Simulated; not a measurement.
# Os2Si2Ce, a composed functional: a self-consistent calculation at fixed positions

Program: an electronic-structure code (development build), plane waves with its own PAW datasets. The cell is a known structure type with other elements put in, at an estimated volume. It was generated, and needn't be a real material.

## Input

Lengths are in Å, energies in eV and positions fractional. Keys for the starting density, mixing and convergence are left out.

```yaml
crystal:
  lattice:
    - [0.0, 4.19529916, 0.0]
    - [4.19529916, 0.0, 0.0]
    - [2.09764958, 2.09764958, -5.02541873]
  atoms:
    - { symbol: Os, position: [0.75, 0.25, 0.5] }
    - { symbol: Os, position: [0.25, 0.75, 0.5] }
    - { symbol: Si, position: [0.375, 0.375, 0.25] }
    - { symbol: Si, position: [0.625, 0.625, 0.75] }
    - { symbol: Ce, position: [0.0, 0.0, 0.0] }
kpoints:
  mp_grid: { grid: [5, 5, 4], shift: [0.5, 0.5, 0.5] }
magnetization:
  spin_polarized: false
scf:
  occupations: { method: methfessel_paxton, width: 0.2264 }
  lower_state_search: "off"
hamiltonian:
  pseudopotentials: { kind: paw }
  xc: { exchange: rpbe, correlation: lyp }
basis:
  ecutwfc: 420
```

## Result

- Free energy: -30629.6970 eV per cell, -6125.9394 eV per atom (its zero depends on the PAW datasets)
- Energy extrapolated to zero smearing: -30629.7018 eV per cell
- Valence electrons: 52
- k-points at the start of the run: 30
- Spin: not polarised

Electrons near each atom are the smooth valence density's integral over a sphere (radii in Å: Os 1.40, Si 1.40, Ce 1.40). The spheres may overlap, only waves up to 11 Å⁻¹ are summed, and the values aren't ionic charges.

| Atom | Electrons |
|---|---|
| Os 1 | 15.03 |
| Os 2 | 15.03 |
| Si 3 | 3.95 |
| Si 4 | 3.95 |
| Ce 5 | 9.33 |

Long-wave Fourier components of the smooth valence density, as its integral over the cell times exp(-iG·r), in electrons:

| h k l | d, Å | Re | Im |
|---|---|---|---|
| 0 0 1 | 5.025 | -17.7 | 0.00 |
| 0 1 0 | 3.872 | 3.85 | 0.00 |
| 0 1 1 | 3.872 | 3.85 | 0.00 |
| 1 0 0 | 3.872 | 3.85 | 0.00 |
| 1 0 1 | 3.872 | 3.85 | 0.00 |
| 1 1 1 | 2.966 | -11.5 | 0.00 |
| 1 -1 0 | 2.966 | -11.5 | 0.00 |
| 0 1 2 | 2.618 | 4.48 | 0.00 |
| 0 1 -1 | 2.618 | 4.48 | 0.00 |
| 1 0 2 | 2.618 | 4.48 | 0.00 |
| 1 0 -1 | 2.618 | 4.48 | 0.00 |
| 1 1 0 | 2.555 | 18.3 | 0.00 |
| 1 1 2 | 2.555 | 18.3 | 0.00 |
| 1 -1 1 | 2.555 | 18.3 | 0.00 |

This state isn't known to be the ground state.
